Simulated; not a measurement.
# Si4Lu2Pt4, a composed functional: a self-consistent calculation at fixed positions

Program: an electronic-structure code (development build), plane waves with its own PAW datasets. The cell is strained, with displaced atoms. It was generated, and needn't be a real material.

## Input

Lengths are in Å, energies in eV and positions fractional. Keys for the starting density, mixing and convergence are left out.

```yaml
crystal:
  lattice:
    - [-2.037755, 1.950017, 4.844484]
    - [4.01903, 0.019477, -0.031298]
    - [2.076709, 5.926143, -4.859787]
  atoms:
    - { symbol: Si, position: [0.060257, 0.387401, 0.319793] }
    - { symbol: Si, position: [0.550082, 0.3551, 0.816984] }
    - { symbol: Si, position: [0.426794, 0.629846, 0.174239] }
    - { symbol: Si, position: [0.944911, 0.631186, 0.689768] }
    - { symbol: Lu, position: [0.992636, 0.996021, 0.989453] }
    - { symbol: Lu, position: [0.507715, 0.993116, 0.500718] }
    - { symbol: Pt, position: [0.120694, 0.237952, 0.63068] }
    - { symbol: Pt, position: [0.607765, 0.25446, 0.118589] }
    - { symbol: Pt, position: [0.370285, 0.733049, 0.884859] }
    - { symbol: Pt, position: [0.86979, 0.754129, 0.37812] }
kpoints:
  mp_grid: { grid: [4, 5, 3], shift: [0.0, 0.0, 0.5] }
magnetization:
  spin_polarized: false
scf:
  occupations: { method: gaussian, width: 0.0544 }
  lower_state_search: "off"
hamiltonian:
  pseudopotentials: { kind: paw }
  xc:
    exchange: { pbe: { weight: 1.0, kappa: 0.681, mu: 0.1588 } }
    correlation: pbesol
basis:
  ecutwfc: 420
```

## Result

- Free energy: -81592.7653 eV per cell, -8159.2765 eV per atom (its zero depends on the PAW datasets)
- Energy extrapolated to zero smearing: -81592.7611 eV per cell
- Valence electrons: 138
- k-points at the start of the run: 31
- Spin: not polarised

Electrons near each atom are the smooth valence density's integral over a sphere (radii in Å: Si 1.40, Lu 1.40, Pt 1.40). The spheres may overlap, only waves up to 11 Å⁻¹ are summed, and the values aren't ionic charges.

| Atom | Electrons |
|---|---|
| Si 1 | 4.19 |
| Si 2 | 4.45 |
| Si 3 | 4.57 |
| Si 4 | 4.45 |
| Lu 5 | 22.95 |
| Lu 6 | 22.91 |
| Pt 7 | 17.67 |
| Pt 8 | 17.64 |
| Pt 9 | 17.77 |
| Pt 10 | 17.55 |

Long-wave Fourier components of the smooth valence density, as its integral over the cell times exp(-iG·r), in electrons:

| h k l | d, Å | Re | Im |
|---|---|---|---|
| 0 0 1 | 7.303 | 1.54 | 2.16 |
| 1 0 0 | 4.978 | -0.74 | 0.73 |
| 1 0 -1 | 4.832 | -16.6 | -5.41 |
| 1 -1 -1 | 3.731 | 33.7 | -2.70 |
| 0 1 0 | 3.690 | 33.0 | 1.32 |
| 0 0 2 | 3.652 | 35.6 | 2.34 |
| 1 0 1 | 3.642 | 30.9 | 0.86 |
| 0 1 1 | 3.523 | -0.90 | 0.61 |
| 1 -1 0 | 3.514 | 2.62 | 1.69 |
| 1 0 -2 | 3.475 | -1.40 | -1.17 |
| 1 -1 -2 | 3.160 | 0.66 | -0.28 |
| 0 1 -1 | 3.104 | -3.01 | -1.87 |
| 0 1 2 | 2.826 | -4.59 | 3.41 |
| 1 -1 1 | 2.799 | -4.20 | 0.07 |

This state isn't known to be the ground state.
